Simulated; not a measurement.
# BSi2Ni6, PBE: a self-consistent calculation at fixed positions

Program: an electronic-structure code (development build), plane waves with its own PAW datasets. The cell is strained, with displaced atoms. It was generated, and needn't be a real material.

## Input

Lengths are in Å, energies in eV and positions fractional. Keys for the starting density, mixing and convergence are left out.

```yaml
crystal:
  lattice:
    - [6.17801, 0.127167, -0.144636]
    - [-2.978875, 5.228525, 0.05105]
    - [-0.068587, -0.011646, 2.884161]
  atoms:
    - { symbol: B, position: [2.0e-05, 0.003212, 0.505073] }
    - { symbol: Si, position: [0.34677, 0.66079, 0.073404] }
    - { symbol: Si, position: [0.661256, 0.332148, 0.011304] }
    - { symbol: Ni, position: [0.638765, 0.994385, 0.482057] }
    - { symbol: Ni, position: [0.410973, 0.412973, 0.458793] }
    - { symbol: Ni, position: [0.02072, 0.617246, 0.480828] }
    - { symbol: Ni, position: [0.26567, 0.017889, 0.977433] }
    - { symbol: Ni, position: [0.756373, 0.764628, 0.012279] }
    - { symbol: Ni, position: [0.991706, 0.229744, 0.975226] }
kpoints:
  mp_grid: { grid: [4, 4, 6], shift: [0.5, 0.0, 0.5] }
magnetization:
  spin_polarized: false
scf:
  occupations: { method: fermi_dirac }
  lower_state_search: "off"
hamiltonian:
  pseudopotentials: { kind: paw }
  xc: pbe
basis:
  ecutwfc: 420
```

## Result

- Free energy: -36469.0882 eV per cell, -4052.1209 eV per atom (its zero depends on the PAW datasets)
- Energy extrapolated to zero smearing: -36469.0215 eV per cell
- Valence electrons: 119
- k-points at the start of the run: 48
- Spin: not polarised

Electrons near each atom are the smooth valence density's integral over a sphere (radii in Å: B 1.15, Si 1.40, Ni 1.38). The spheres may overlap, only waves up to 11 Å⁻¹ are summed, and the values aren't ionic charges.

| Atom | Electrons |
|---|---|
| B 1 | 3.10 |
| Si 2 | 4.23 |
| Si 3 | 3.90 |
| Ni 4 | 18.16 |
| Ni 5 | 18.27 |
| Ni 6 | 17.91 |
| Ni 7 | 18.07 |
| Ni 8 | 18.32 |
| Ni 9 | 18.27 |

Long-wave Fourier components of the smooth valence density, as its integral over the cell times exp(-iG·r), in electrons:

| h k l | d, Å | Re | Im |
|---|---|---|---|
| 1 0 0 | 5.427 | 6.58 | 2.71 |
| 0 1 0 | 5.289 | 9.66 | 1.19 |
| 1 -1 0 | 5.236 | 10.6 | 4.72 |
| 1 1 0 | 3.117 | -22.4 | 7.86 |
| 2 -1 0 | 3.084 | -36.7 | 1.34 |
| 1 -2 0 | 3.008 | -22.9 | 6.89 |
| 0 0 1 | 2.882 | 0.79 | -4.18 |
| 2 0 0 | 2.713 | 3.79 | 0.52 |
| 0 2 0 | 2.644 | 7.84 | -4.32 |
| 2 -2 0 | 2.618 | 1.71 | 2.91 |
| 1 0 -1 | 2.594 | 14.3 | -4.80 |
| 1 -1 -1 | 2.564 | 17.4 | -0.62 |
| 0 1 -1 | 2.538 | 17.8 | -8.36 |
| 0 1 1 | 2.523 | 23.1 | 0.82 |

This state isn't known to be the ground state.
